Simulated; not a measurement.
# Ga4Se4, a composed functional: a self-consistent calculation at fixed positions

Program: an electronic-structure code (development build), plane waves with its own PAW datasets. The cell is a known structure type with other elements put in, at an estimated volume, with no exact symmetry. It was generated, and needn't be a real material.

## Input

Lengths are in Å, energies in eV and positions fractional. Keys for the starting density, mixing and convergence are left out.

```yaml
crystal:
  lattice:
    - [1.90352344, 3.43234658, -0.04238222]
    - [-1.82673951, 3.38801536, -0.00621704]
    - [-0.15636368, -0.12131264, 16.12907732]
  atoms:
    - { symbol: Ga, position: [0.316517, 0.355512, 0.171046] }
    - { symbol: Ga, position: [0.654525, 0.65157, 0.666009] }
    - { symbol: Ga, position: [0.339075, 0.331685, 0.32892] }
    - { symbol: Ga, position: [0.656553, 0.656583, 0.828591] }
    - { symbol: Se, position: [0.339811, 0.349281, 0.596154] }
    - { symbol: Se, position: [0.650258, 0.677848, 0.098327] }
    - { symbol: Se, position: [0.306796, 0.350928, 0.895909] }
    - { symbol: Se, position: [0.693793, 0.654872, 0.401943] }
kpoints:
  mp_grid: { grid: [5, 6, 2], shift: [0.0, 0.5, 0.0] }
magnetization:
  spin_polarized: false
scf:
  occupations: { method: fermi_dirac, width: 0.0533 }
  lower_state_search: "off"
hamiltonian:
  pseudopotentials: { kind: paw }
  xc: { exchange: r2scan, correlation: pbe }
basis:
  ecutwfc: 500
```

## Result

- Free energy: -37074.6556 eV per cell, -4634.3320 eV per atom (its zero depends on the PAW datasets)
- Energy extrapolated to zero smearing: -37074.6556 eV per cell
- Valence electrons: 116
- k-points at the start of the run: 30
- Spin: not polarised

Electrons near each atom are the smooth valence density's integral over a sphere (radii in Å: Ga 1.40, Se 1.40). The spheres may overlap, only waves up to 11 Å⁻¹ are summed, and the values aren't ionic charges.

| Atom | Electrons |
|---|---|
| Ga 1 | 12.00 |
| Ga 2 | 12.02 |
| Ga 3 | 11.99 |
| Ga 4 | 12.03 |
| Se 5 | 15.11 |
| Se 6 | 15.09 |
| Se 7 | 15.14 |
| Se 8 | 15.09 |

Long-wave Fourier components of the smooth valence density, as its integral over the cell times exp(-iG·r), in electrons:

| h k l | d, Å | Re | Im |
|---|---|---|---|
| 0 0 1 | 16.126 | -0.86 | 0.12 |
| 0 0 2 | 8.063 | -6.77 | 0.00 |
| 0 0 3 | 5.375 | -1.99 | 0.59 |
| 0 0 4 | 4.031 | -57.7 | -2.62 |
| 1 1 0 | 3.409 | -39.6 | -0.12 |
| 1 1 -1 | 3.345 | -7.30 | -4.06 |
| 1 1 1 | 3.326 | 6.29 | 1.13 |
| 1 0 0 | 3.304 | -40.7 | -1.38 |
| 1 0 -1 | 3.252 | 4.99 | -1.11 |
| 0 1 0 | 3.241 | -46.2 | 1.14 |
| 0 0 5 | 3.225 | 1.33 | -2.10 |
| 1 0 1 | 3.221 | -4.23 | -3.43 |
| 0 1 1 | 3.183 | -3.99 | -0.23 |
| 0 1 -1 | 3.171 | 5.99 | 2.62 |

This state isn't known to be the ground state.
